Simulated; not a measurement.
# Zn2F4, a composed functional: a self-consistent calculation at fixed positions

Program: an electronic-structure code (development build), plane waves with its own PAW datasets. The cell is a known structure type with other elements put in, at an estimated volume. It was generated, and needn't be a real material.

## Input

Lengths are in Å, energies in eV and positions fractional. Keys for the starting density, mixing and convergence are left out.

```yaml
crystal:
  lattice:
    - [4.871221, 0.0, 0.0]
    - [0.0, 4.871221, 0.0]
    - [0.0, 0.0, 3.301121]
  atoms:
    - { symbol: Zn, position: [0.0, 0.0, 0.0] }
    - { symbol: Zn, position: [0.5, 0.5, 0.5] }
    - { symbol: F, position: [0.30346, 0.30346, 0.0] }
    - { symbol: F, position: [0.19654, 0.80346, 0.5] }
    - { symbol: F, position: [0.69654, 0.69654, 0.0] }
    - { symbol: F, position: [0.80346, 0.19654, 0.5] }
kpoints:
  mp_grid: { grid: [4, 4, 5], shift: [0.0, 0.0, 0.0] }
magnetization:
  spin_polarized: false
scf:
  occupations: { method: fermi_dirac }
  lower_state_search: "off"
hamiltonian:
  pseudopotentials: { kind: paw }
  xc: { exchange: { rpw86: 0.77, rpbe: 0.23 }, correlation: pbe }
basis:
  ecutwfc: 420
```

## Result

- Free energy: -9945.1412 eV per cell, -1657.5235 eV per atom (its zero depends on the PAW datasets)
- Energy extrapolated to zero smearing: -9945.1412 eV per cell
- Valence electrons: 52
- k-points at the start of the run: 18
- Spin: not polarised

Electrons near each atom are the smooth valence density's integral over a sphere (radii in Å: Zn 1.40, F 0.96). The spheres may overlap, only waves up to 11 Å⁻¹ are summed, and the values aren't ionic charges.

| Atom | Electrons |
|---|---|
| Zn 1 | 11.16 |
| Zn 2 | 11.16 |
| F 3 | 6.70 |
| F 4 | 6.70 |
| F 5 | 6.70 |
| F 6 | 6.70 |

Long-wave Fourier components of the smooth valence density, as its integral over the cell times exp(-iG·r), in electrons:

| h k l | d, Å | Re | Im |
|---|---|---|---|
| 1 1 0 | 3.445 | 20.2 | 0.00 |
| 1 -1 0 | 3.445 | 20.2 | 0.00 |
| 0 1 1 | 2.733 | 9.06 | 0.00 |
| 0 1 -1 | 2.733 | 9.06 | 0.00 |
| 1 0 1 | 2.733 | 9.06 | 0.00 |
| 1 0 -1 | 2.733 | 9.06 | 0.00 |
| 0 2 0 | 2.436 | -0.03 | 0.00 |
| 2 0 0 | 2.436 | -0.03 | 0.00 |
| 1 1 1 | 2.383 | -16.8 | 0.00 |
| 1 1 -1 | 2.383 | -16.8 | 0.00 |
| 1 -1 1 | 2.383 | 16.8 | 0.00 |
| 1 -1 -1 | 2.383 | 16.8 | 0.00 |
| 1 2 0 | 2.179 | 10.2 | 0.00 |
| 1 -2 0 | 2.179 | -10.2 | 0.00 |

This state isn't known to be the ground state.
